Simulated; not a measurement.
# Cr2SnN2, HSE06: a self-consistent calculation at fixed positions

Program: an electronic-structure code (development build), plane waves with its own PAW datasets. The cell is a known structure type with other elements put in, at an estimated volume. It was generated, and needn't be a real material.

## Input

Lengths are in Å, energies in eV and positions fractional. Keys for the starting density, mixing and convergence are left out.

```yaml
crystal:
  lattice:
    - [1.764724, 3.056591, 0.0]
    - [-1.764724, 3.056591, 0.0]
    - [0.0, 0.0, 6.277622]
  atoms:
    - { symbol: Cr, position: [0.6667, 0.6666, 0.2793], spin: 3.0 }
    - { symbol: Cr, position: [0.3333, 0.3334, 0.7207], spin: -3.0 }
    - { symbol: Sn, position: [0.0, 0.0, 0.0] }
    - { symbol: "N", position: [0.6667, 0.6666, 0.6287] }
    - { symbol: "N", position: [0.3333, 0.3334, 0.3713] }
kpoints:
  mp_grid: { grid: [6, 6, 3], shift: [0, 0, 0] }
magnetization:
  spin_polarized: true
scf:
  occupations: { method: cold, width: 0.0325 }
hamiltonian:
  pseudopotentials: { kind: paw }
  xc: hse06
basis:
  ecutwfc: 420
```

## Result

- Free energy: -13546.3018 eV per cell, -2709.2604 eV per atom (its zero depends on the PAW datasets)
- Energy extrapolated to zero smearing: -13546.3019 eV per cell
- Valence electrons: 52
- k-points at the start of the run: 34
- Spin: collinear
- Total spin moment of the cell: about 0.0 μB

Electrons near each atom are the smooth valence density's integral over a sphere (radii in Å: Cr 1.40, Sn 1.40, N 1.02). The spheres may overlap, only waves up to 11 Å⁻¹ are summed, and the values aren't ionic charges. The spin moments are the program's own, from other spheres that don't overlap.

| Atom | Electrons | Spin moment, μB |
|---|---|---|
| Cr 1 | 13.49 | 2.61 |
| Cr 2 | 13.49 | -2.61 |
| Sn 3 | 12.46 | 0.00 |
| N 4 | 4.70 | 0.38 |
| N 5 | 4.70 | -0.38 |

Long-wave Fourier components of the smooth valence density, as its integral over the cell times exp(-iG·r), in electrons:

| h k l | d, Å | Re | Im |
|---|---|---|---|
| 0 0 1 | 6.278 | 1.10 | 0.00 |
| 0 0 2 | 3.139 | -9.74 | 0.00 |
| 0 1 0 | 3.057 | -4.64 | 0.00 |
| 1 0 0 | 3.057 | -4.62 | 0.00 |
| 1 1 0 | 3.057 | -4.62 | 0.00 |
| 0 1 1 | 2.748 | 22.3 | 0.00 |
| 0 1 -1 | 2.748 | 0.26 | 0.00 |
| 1 0 1 | 2.748 | 22.3 | 0.00 |
| 1 0 -1 | 2.748 | 0.25 | 0.00 |
| 1 1 1 | 2.748 | 0.25 | 0.00 |
| 1 1 -1 | 2.748 | 22.3 | 0.00 |
| 0 1 2 | 2.190 | 12.3 | 0.00 |
| 0 1 -2 | 2.190 | 13.2 | 0.00 |
| 1 0 2 | 2.190 | 12.3 | 0.00 |

This state isn't known to be the ground state. A hybrid can settle in a wrong state on a partly filled d or f shell, so these values are doubtful.
